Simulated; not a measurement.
# Fe2O2Cl2, r2SCAN: a self-consistent calculation at fixed positions

Program: an electronic-structure code (development build), plane waves with its own PAW datasets. The cell matches entry 9009191 of the Crystallography Open Database, at 1.036 times its volume per atom.

## Input

Lengths are in Å, energies in eV and positions fractional. Keys for the starting density, mixing and convergence are left out.

```yaml
crystal:
  lattice:
    - [3.79422008, 0.0, 0.0]
    - [0.0, 3.33891367, 0.0]
    - [0.0, 0.0, 7.74020897]
  atoms:
    - { symbol: Fe, position: [0.0, 0.5, 0.097] }
    - { symbol: Fe, position: [0.5, 0.0, 0.903] }
    - { symbol: O, position: [0.0, 0.0, 0.917] }
    - { symbol: O, position: [0.5, 0.5, 0.083] }
    - { symbol: Cl, position: [0.0, 0.0, 0.305] }
    - { symbol: Cl, position: [0.5, 0.5, 0.695] }
kpoints:
  mp_grid: { grid: [5, 5, 3], shift: [0.5, 0.5, 0.0] }
magnetization:
  spin_polarized: true
scf:
  occupations: { method: fermi_dirac, width: 0.0362 }
hamiltonian:
  pseudopotentials: { kind: paw }
  xc: r2scan
basis:
  ecutwfc: 500
```

## Result

- Free energy: -12278.2606 eV per cell, -2046.3768 eV per atom (its zero depends on the PAW datasets)
- Energy extrapolated to zero smearing: -12278.2593 eV per cell
- Valence electrons: 58
- k-points at the start of the run: 38 (the crystal's symmetry wasn't imposed)
- Spin: collinear
- Total spin moment of the cell: about -10.0 μB

Electrons near each atom are the smooth valence density's integral over a sphere (radii in Å: Fe 1.40, O 0.95, Cl 1.28). The spheres may overlap, only waves up to 11 Å⁻¹ are summed, and the values aren't ionic charges. The spin moments are the program's own, from other spheres that don't overlap.

| Atom | Electrons | Spin moment, μB |
|---|---|---|
| Fe 1 | 15.81 | -3.77 |
| Fe 2 | 15.81 | -3.77 |
| O 3 | 5.77 | -0.47 |
| O 4 | 5.77 | -0.47 |
| Cl 5 | 6.28 | -0.25 |
| Cl 6 | 6.28 | -0.25 |

Long-wave Fourier components of the smooth valence density, as its integral over the cell times exp(-iG·r), in electrons:

| h k l | d, Å | Re | Im |
|---|---|---|---|
| 0 0 1 | 7.740 | 30.1 | 0.00 |
| 0 0 2 | 3.870 | 6.53 | 0.00 |
| 1 0 1 | 3.407 | 0.00 | -16.5 |
| 1 0 -1 | 3.407 | 0.00 | 16.5 |
| 0 1 1 | 3.066 | 0.00 | 10.6 |
| 0 1 -1 | 3.066 | 0.00 | -10.6 |
| 1 0 2 | 2.709 | 0.00 | -8.92 |
| 1 0 -2 | 2.709 | 0.00 | 8.92 |
| 0 0 3 | 2.580 | -0.55 | 0.00 |
| 0 1 2 | 2.528 | 0.00 | 29.0 |
| 0 1 -2 | 2.528 | 0.00 | -29.0 |
| 1 1 0 | 2.507 | -7.00 | 0.00 |
| 1 -1 0 | 2.507 | -7.00 | 0.00 |
| 1 1 1 | 2.385 | -10.8 | 0.00 |

This state isn't known to be the ground state.
